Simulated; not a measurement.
# Os2LuGa2, r2SCAN: a self-consistent calculation at fixed positions

Program: an electronic-structure code (development build), plane waves with its own PAW datasets. The cell is a known structure type with other elements put in, at an estimated volume. It was generated, and needn't be a real material.

## Input

Lengths are in Å, energies in eV and positions fractional. Keys for the starting density, mixing and convergence are left out.

```yaml
crystal:
  lattice:
    - [0.0, 4.156685, 0.0]
    - [4.156685, 0.0, 0.0]
    - [2.078342, 2.078342, -4.829673]
  atoms:
    - { symbol: Os, position: [0.75, 0.25, 0.5] }
    - { symbol: Os, position: [0.25, 0.75, 0.5] }
    - { symbol: Lu, position: [0.0, 0.0, 0.0] }
    - { symbol: Ga, position: [0.375, 0.375, 0.25] }
    - { symbol: Ga, position: [0.625, 0.625, 0.75] }
kpoints:
  mp_grid: { grid: [5, 5, 4], shift: [0.5, 0.5, 0.0] }
magnetization:
  spin_polarized: false
scf:
  occupations: { method: fermi_dirac }
  lower_state_search: "off"
hamiltonian:
  pseudopotentials: { kind: paw }
  xc: r2scan
basis:
  ecutwfc: 500
```

## Result

- Free energy: -45120.1890 eV per cell, -9024.0378 eV per atom (its zero depends on the PAW datasets)
- Energy extrapolated to zero smearing: -45120.1213 eV per cell
- Valence electrons: 83
- k-points at the start of the run: 33
- Spin: not polarised

Electrons near each atom are the smooth valence density's integral over a sphere (radii in Å: Os 1.40, Lu 1.40, Ga 1.40). The spheres may overlap, only waves up to 11 Å⁻¹ are summed, and the values aren't ionic charges.

| Atom | Electrons |
|---|---|
| Os 1 | 15.10 |
| Os 2 | 15.10 |
| Lu 3 | 22.85 |
| Ga 4 | 12.97 |
| Ga 5 | 12.97 |

Long-wave Fourier components of the smooth valence density, as its integral over the cell times exp(-iG·r), in electrons:

| h k l | d, Å | Re | Im |
|---|---|---|---|
| 0 0 1 | 4.830 | -4.53 | 0.00 |
| 1 0 0 | 3.818 | 4.88 | 0.00 |
| 0 1 0 | 3.818 | 4.88 | 0.00 |
| 0 1 1 | 3.818 | 4.88 | 0.00 |
| 1 0 1 | 3.818 | 4.88 | 0.00 |
| 1 -1 0 | 2.939 | 17.1 | 0.00 |
| 1 1 1 | 2.939 | 17.1 | 0.00 |
| 0 1 2 | 2.546 | 27.1 | 0.00 |
| 0 1 -1 | 2.546 | 27.1 | 0.00 |
| 1 0 2 | 2.546 | 27.1 | 0.00 |
| 1 0 -1 | 2.546 | 27.1 | 0.00 |
| 1 -1 -1 | 2.511 | 30.0 | 0.00 |
| 1 1 0 | 2.511 | 30.0 | 0.00 |
| 1 1 2 | 2.511 | 30.0 | 0.00 |

This state isn't known to be the ground state.
